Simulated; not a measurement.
# O8Mn2W2, a composed functional: a self-consistent calculation at fixed positions

Program: an electronic-structure code (development build), plane waves with its own PAW datasets. The cell is a slab in vacuum. It was generated, and needn't be a real material.

## Input

Lengths are in Å, energies in eV and positions fractional. Keys for the starting density, mixing and convergence are left out.

```yaml
crystal:
  lattice:
    - [4.973349, 0.0, 0.0]
    - [0.0677, -5.694242, 0.0]
    - [0.0, 0.0, 20.8709125]
  atoms:
    - { symbol: O, position: [0.086488, 0.39915, 0.46428667] }
    - { symbol: O, position: [0.371491, 0.400954, 0.57826523] }
    - { symbol: O, position: [0.868362, 0.65266, 0.5780022] }
    - { symbol: O, position: [0.601522, 0.635076, 0.46629176] }
    - { symbol: O, position: [0.552755, 0.118068, 0.4519272] }
    - { symbol: O, position: [0.931547, 0.111489, 0.59273463] }
    - { symbol: O, position: [0.416813, 0.921781, 0.59165801] }
    - { symbol: O, position: [0.063966, 0.908251, 0.4515066] }
    - { symbol: Mn, position: [0.228701, 0.6967, 0.51720865] }
    - { symbol: Mn, position: [0.722526, 0.336801, 0.5245372] }
    - { symbol: W, position: [0.259386, 0.173386, 0.40726538] }
    - { symbol: W, position: [0.740932, 0.837786, 0.41094158] }
kpoints:
  mp_grid: { grid: [4, 3, 1], shift: [0.5, 0.0, 0.0] }
magnetization:
  spin_polarized: false
scf:
  occupations: { method: fermi_dirac }
  lower_state_search: "off"
hamiltonian:
  pseudopotentials: { kind: paw }
  xc:
    exchange: { pbe: { weight: 1.0, kappa: 1.185, mu: 0.1661 } }
    correlation: lda
efield:
  axis: 3
  dipole_correction: true
basis:
  ecutwfc: 420
```

## Result

- Free energy: -33165.1927 eV per cell, -2763.7661 eV per atom (its zero depends on the PAW datasets)
- Energy extrapolated to zero smearing: -33164.8321 eV per cell
- Valence electrons: 106
- k-points at the start of the run: 6
- Spin: not polarised

Electrons near each atom are the smooth valence density's integral over a sphere (radii in Å: O 0.95, Mn 1.40, W 1.40). The spheres may overlap, only waves up to 11 Å⁻¹ are summed, and the values aren't ionic charges.

| Atom | Electrons |
|---|---|
| O 1 | 5.64 |
| O 2 | 5.30 |
| O 3 | 5.27 |
| O 4 | 5.77 |
| O 5 | 5.87 |
| O 6 | 5.18 |
| O 7 | 5.17 |
| O 8 | 5.80 |
| Mn 9 | 14.25 |
| Mn 10 | 14.13 |
| W 11 | 12.91 |
| W 12 | 12.99 |

Long-wave Fourier components of the smooth valence density, as its integral over the cell times exp(-iG·r), in electrons:

| h k l | d, Å | Re | Im |
|---|---|---|---|
| 0 0 1 | 20.871 | -96.0 | -4.81 |
| 0 0 2 | 10.435 | 69.8 | 7.22 |
| 0 0 3 | 6.957 | -36.8 | -6.56 |
| 0 1 0 | 5.694 | 2.10 | 1.34 |
| 0 1 1 | 5.494 | 0.33 | -8.62 |
| 0 1 -1 | 5.494 | 0.57 | 5.44 |
| 0 0 4 | 5.218 | 7.35 | 4.04 |
| 0 1 2 | 4.998 | -6.81 | 14.4 |
| 0 1 -2 | 4.998 | -6.92 | -9.97 |
| 1 0 0 | 4.973 | -1.47 | -0.44 |
| 1 0 1 | 4.838 | 0.62 | 0.90 |
| 1 0 -1 | 4.838 | 1.89 | -0.29 |
| 1 0 2 | 4.489 | 0.32 | -0.84 |
| 1 0 -2 | 4.489 | -1.78 | 0.82 |

This state isn't known to be the ground state.
